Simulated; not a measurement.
# Na6S8Sb2, r2SCAN: a self-consistent calculation at fixed positions

Program: an electronic-structure code (development build), plane waves with its own PAW datasets. The cell is strained, with displaced atoms. It was generated, and needn't be a real material. It carries a charge of +1 e.

## Input

Lengths are in Å, energies in eV and positions fractional. Keys for the starting density, mixing and convergence are left out.

```yaml
crystal:
  lattice:
    - [7.157626, -0.03708, -0.046763]
    - [-0.03708, 7.223943, -0.041442]
    - [-0.047574, -0.04216, 7.255672]
  atoms:
    - { symbol: Na, position: [0.013827, 0.517819, 0.073549] }
    - { symbol: Na, position: [0.502602, 0.001146, 0.938758] }
    - { symbol: Na, position: [0.513307, 0.982135, 0.432485] }
    - { symbol: Na, position: [0.968703, 0.48032, 0.575254] }
    - { symbol: Na, position: [0.01523, 0.980967, 0.477235] }
    - { symbol: Na, position: [0.498158, 0.528091, 0.986585] }
    - { symbol: S, position: [0.18125, 0.16348, 0.195381] }
    - { symbol: S, position: [0.186241, 0.82282, 0.807422] }
    - { symbol: S, position: [0.784896, 0.816895, 0.184286] }
    - { symbol: S, position: [0.826183, 0.224151, 0.787292] }
    - { symbol: S, position: [0.702607, 0.317457, 0.28731] }
    - { symbol: S, position: [0.657384, 0.710677, 0.681861] }
    - { symbol: S, position: [0.316395, 0.645196, 0.30605] }
    - { symbol: S, position: [0.316539, 0.295592, 0.681477] }
    - { symbol: Sb, position: [0.986482, 0.973798, 0.992298] }
    - { symbol: Sb, position: [0.498301, 0.512259, 0.50564] }
kpoints:
  mp_grid: { grid: [3, 3, 3], shift: [0.0, 0.0, 0.5] }
magnetization:
  spin_polarized: false
scf:
  occupations: { method: fermi_dirac }
  lower_state_search: "off"
hamiltonian:
  pseudopotentials: { kind: paw }
  xc: r2scan
total_charge: 1
basis:
  ecutwfc: 500
```

## Result

- Free energy: -29193.6061 eV per cell, -1824.6004 eV per atom (its zero depends on the PAW datasets)
- Energy extrapolated to zero smearing: -29193.5036 eV per cell
- Valence electrons: 131
- k-points at the start of the run: 14
- Spin: not polarised

Electrons near each atom are the smooth valence density's integral over a sphere (radii in Å: Na 1.40, S 1.32, Sb 1.40). The spheres may overlap, only waves up to 11 Å⁻¹ are summed, and the values aren't ionic charges.

| Atom | Electrons |
|---|---|
| Na 1 | 8.20 |
| Na 2 | 8.20 |
| Na 3 | 8.20 |
| Na 4 | 8.23 |
| Na 5 | 8.21 |
| Na 6 | 8.20 |
| S 7 | 5.22 |
| S 8 | 5.37 |
| S 9 | 5.33 |
| S 10 | 5.13 |
| S 11 | 5.12 |
| S 12 | 5.44 |
| S 13 | 5.48 |
| S 14 | 5.21 |
| Sb 15 | 13.21 |
| Sb 16 | 13.40 |

Long-wave Fourier components of the smooth valence density, as the integral over the cell of the density times exp(-iG·r), in electrons:

| h k l | d, Å | Re | Im |
|---|---|---|---|
| 0 0 1 | 7.255 | -0.25 | 0.14 |
| 0 1 0 | 7.223 | -0.13 | 5.52 |
| 1 0 0 | 7.157 | -1.14 | 1.78 |
| 0 1 -1 | 5.149 | 12.2 | 3.77 |
| 1 0 -1 | 5.129 | 13.4 | 1.03 |
| 1 -1 0 | 5.111 | 13.7 | 2.31 |
| 0 1 1 | 5.089 | 14.3 | 1.73 |
| 1 0 1 | 5.062 | 13.0 | -1.48 |
| 1 1 0 | 5.058 | 13.3 | -2.59 |
| 1 1 -1 | 4.183 | -3.16 | 4.66 |
| 1 -1 -1 | 4.180 | -2.07 | -0.62 |
| 1 -1 1 | 4.176 | 0.45 | -1.69 |
| 1 1 1 | 4.115 | 2.38 | 5.56 |
| 0 0 2 | 3.627 | 31.1 | 0.00 |

This state isn't known to be the ground state.
